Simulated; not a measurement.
# Ru2TbH2, revPBE: a self-consistent calculation at fixed positions

Program: an electronic-structure code (development build), plane waves with its own PAW datasets. The cell is a known structure type with other elements put in, then strained and with its atoms displaced. It was generated, and needn't be a real material.

## Input

Lengths are in Å, energies in eV and positions fractional. Keys for the starting density, mixing and convergence are left out.

```yaml
crystal:
  lattice:
    - [0.013635, 3.794729, 0.024853]
    - [3.733921, 0.013635, -0.019586]
    - [1.896363, 1.875524, -4.348072]
  atoms:
    - { symbol: Ru, position: [0.744643, 0.245546, 0.484826] }
    - { symbol: Ru, position: [0.238802, 0.756462, 0.504576] }
    - { symbol: Tb, position: [0.976542, 0.032497, 0.989304] }
    - { symbol: H, position: [0.3823, 0.332887, 0.275187] }
    - { symbol: H, position: [0.615042, 0.631292, 0.741109] }
kpoints:
  mp_grid: { grid: [5, 5, 4], shift: [0.0, 0.0, 0.0] }
magnetization:
  spin_polarized: false
scf:
  occupations: { method: fermi_dirac }
  lower_state_search: "off"
hamiltonian:
  pseudopotentials: { kind: paw }
  xc: revpbe
basis:
  ecutwfc: 420
```

## Result

- Free energy: -21745.2544 eV per cell, -4349.0509 eV per atom (its zero depends on the PAW datasets)
- Energy extrapolated to zero smearing: -21744.8708 eV per cell
- Valence electrons: 53
- k-points at the start of the run: 51
- Spin: not polarised

Electrons near each atom are the smooth valence density's integral over a sphere (radii in Å: Ru 1.40, Tb 1.40, H 0.66). The spheres may overlap, only waves up to 11 Å⁻¹ are summed, and the values aren't ionic charges.

| Atom | Electrons |
|---|---|
| Ru 1 | 15.31 |
| Ru 2 | 15.31 |
| Tb 3 | 17.12 |
| H 4 | 0.61 |
| H 5 | 0.58 |

Long-wave Fourier components of the smooth valence density, as its integral over the cell times exp(-iG·r), in electrons:

| h k l | d, Å | Re | Im |
|---|---|---|---|
| 0 0 1 | 4.350 | -10.5 | 0.16 |
| 1 0 0 | 3.495 | 12.2 | 1.92 |
| 1 0 1 | 3.461 | 12.8 | 2.87 |
| 0 1 1 | 3.444 | 9.60 | -1.87 |
| 0 1 0 | 3.418 | 12.5 | -2.69 |
| 1 1 1 | 2.671 | -5.37 | -1.18 |
| 1 -1 0 | 2.652 | -6.04 | 2.52 |
| 1 0 -1 | 2.319 | 8.68 | 0.75 |
| 0 1 2 | 2.302 | 12.0 | -0.48 |
| 1 0 2 | 2.290 | 8.00 | 2.25 |
| 1 -1 -1 | 2.281 | 22.8 | 2.90 |
| 0 1 -1 | 2.279 | 9.81 | -2.28 |
| 1 1 0 | 2.278 | 23.0 | 0.13 |
| 1 1 2 | 2.275 | 22.7 | 2.25 |

This state isn't known to be the ground state.
